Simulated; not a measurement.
# F8Ba2Cu2, PBE: a self-consistent calculation at fixed positions

Program: an electronic-structure code (development build), plane waves with its own PAW datasets. The cell matches entry 1534092 of the Crystallography Open Database, at 0.978 times its volume per atom.

## Input

Lengths are in Å, energies in eV and positions fractional. Keys for the starting density, mixing and convergence are left out.

```yaml
crystal:
  lattice:
    - [4.443492, 0.0, 0.0]
    - [2.221746, -6.935262, 0.0]
    - [0.0, 0.0, -5.510684]
  atoms:
    - { symbol: F, position: [0.9321, 0.1358, 0.965] }
    - { symbol: F, position: [0.0679, 0.8642, 0.465] }
    - { symbol: F, position: [0.4812, 0.0376, 0.6635] }
    - { symbol: F, position: [0.5188, 0.9624, 0.1635] }
    - { symbol: F, position: [0.302, 0.396, 0.7573] }
    - { symbol: F, position: [0.698, 0.604, 0.2573] }
    - { symbol: F, position: [0.3291, 0.3418, 0.245] }
    - { symbol: F, position: [0.6709, 0.6582, 0.745] }
    - { symbol: Ba, position: [0.137, 0.726, 0.0] }
    - { symbol: Ba, position: [0.863, 0.274, 0.5] }
    - { symbol: Cu, position: [0.4074, 0.1852, 0.9761] }
    - { symbol: Cu, position: [0.5926, 0.8148, 0.4761] }
kpoints:
  mp_grid: { grid: [4, 3, 3], shift: [0.0, 0.5, 0.5] }
magnetization:
  spin_polarized: false
scf:
  occupations: { method: fermi_dirac }
  lower_state_search: "off"
hamiltonian:
  pseudopotentials: { kind: paw }
  xc: pbe
basis:
  ecutwfc: 420
```

## Result

- Free energy: -31626.1616 eV per cell, -2635.5135 eV per atom (its zero depends on the PAW datasets)
- Energy extrapolated to zero smearing: -31626.0944 eV per cell
- Valence electrons: 114
- k-points at the start of the run: 14
- Spin: not polarised

Electrons near each atom are the smooth valence density's integral over a sphere (radii in Å: F 0.96, Ba 1.40, Cu 1.40). The spheres may overlap, only waves up to 11 Å⁻¹ are summed, and the values aren't ionic charges.

| Atom | Electrons |
|---|---|
| F 1 | 6.68 |
| F 2 | 6.68 |
| F 3 | 6.73 |
| F 4 | 6.73 |
| F 5 | 6.72 |
| F 6 | 6.72 |
| F 7 | 6.74 |
| F 8 | 6.74 |
| Ba 9 | 7.33 |
| Ba 10 | 7.33 |
| Cu 11 | 19.23 |
| Cu 12 | 19.23 |

Long-wave Fourier components of the smooth valence density, as its integral over the cell times exp(-iG·r), in electrons:

| h k l | d, Å | Re | Im |
|---|---|---|---|
| 0 1 0 | 6.935 | 15.6 | 0.00 |
| 0 1 1 | 4.314 | 6.17 | -26.9 |
| 0 1 -1 | 4.314 | -6.17 | -26.9 |
| 1 0 0 | 4.232 | -30.8 | 0.00 |
| 1 1 0 | 4.232 | -30.8 | 0.00 |
| 0 2 0 | 3.468 | -22.2 | 0.00 |
| 1 0 1 | 3.356 | 3.37 | -18.1 |
| 1 0 -1 | 3.356 | -3.37 | -18.1 |
| 1 1 1 | 3.356 | -3.37 | 18.1 |
| 1 1 -1 | 3.356 | 3.37 | 18.1 |
| 1 2 0 | 3.204 | 12.1 | 0.00 |
| 1 -1 0 | 3.204 | 12.1 | 0.00 |
| 0 2 1 | 2.935 | 9.18 | -29.7 |
| 0 2 -1 | 2.935 | -9.18 | -29.7 |

This state isn't known to be the ground state.
